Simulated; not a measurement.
# MnCoO2, r2SCAN: a self-consistent calculation at fixed positions

Program: an electronic-structure code (development build), plane waves with its own PAW datasets. The cell is a known structure type with other elements put in, at an estimated volume. It was generated, and needn't be a real material.

## Input

Lengths are in Å, energies in eV and positions fractional. Keys for the starting density, mixing and convergence are left out.

```yaml
crystal:
  lattice:
    - [0.67924273, -2.75499296, 0.0]
    - [0.67924273, -1.29376015, -2.43232001]
    - [5.24748692, 2.75499296, 0.0]
  atoms:
    - { symbol: Mn, position: [0.0, 0.0, 0.0] }
    - { symbol: Co, position: [0.0, 0.5, 0.5] }
    - { symbol: O, position: [0.222, 0.889, 0.333] }
    - { symbol: O, position: [0.778, 0.111, 0.667] }
kpoints:
  mp_grid: { grid: [7, 7, 3], shift: [0.5, 0.0, 0.5] }
magnetization:
  spin_polarized: false
scf:
  occupations: { method: fermi_dirac, width: 0.0274 }
  lower_state_search: "off"
hamiltonian:
  pseudopotentials: { kind: paw }
  xc: r2scan
basis:
  ecutwfc: 500
```

## Result

- Free energy: -10170.3841 eV per cell, -2542.5960 eV per atom (its zero depends on the PAW datasets)
- Energy extrapolated to zero smearing: -10170.3760 eV per cell
- Valence electrons: 44
- k-points at the start of the run: 44
- Spin: not polarised

Electrons near each atom are the smooth valence density's integral over a sphere (radii in Å: Mn 1.40, Co 1.39, O 0.95). The spheres may overlap, only waves up to 11 Å⁻¹ are summed, and the values aren't ionic charges.

| Atom | Electrons |
|---|---|
| Mn 1 | 14.74 |
| Co 2 | 18.09 |
| O 3 | 5.81 |
| O 4 | 5.81 |

Long-wave Fourier components of the smooth valence density, as its integral over the cell times exp(-iG·r), in electrons:

| h k l | d, Å | Re | Im |
|---|---|---|---|
| 0 0 1 | 5.696 | -7.54 | 0.00 |
| 0 0 2 | 2.848 | 17.9 | 0.00 |
| 0 1 0 | 2.432 | 3.56 | 0.00 |
| 1 0 -1 | 2.432 | 3.58 | 0.00 |
| 1 1 0 | 2.432 | 3.56 | 0.00 |
| 0 1 1 | 2.362 | 20.8 | 0.00 |
| 1 1 -1 | 2.362 | 20.8 | 0.00 |
| 1 0 0 | 2.362 | 20.9 | 0.00 |
| 0 1 -1 | 2.130 | 11.9 | 0.00 |
| 1 0 -2 | 2.130 | 11.9 | 0.00 |
| 1 1 1 | 2.130 | 11.9 | 0.00 |
| 0 1 2 | 1.995 | -7.77 | 0.00 |
| 1 1 -2 | 1.995 | -7.77 | 0.00 |
| 1 0 1 | 1.995 | -7.75 | 0.00 |

This state isn't known to be the ground state.
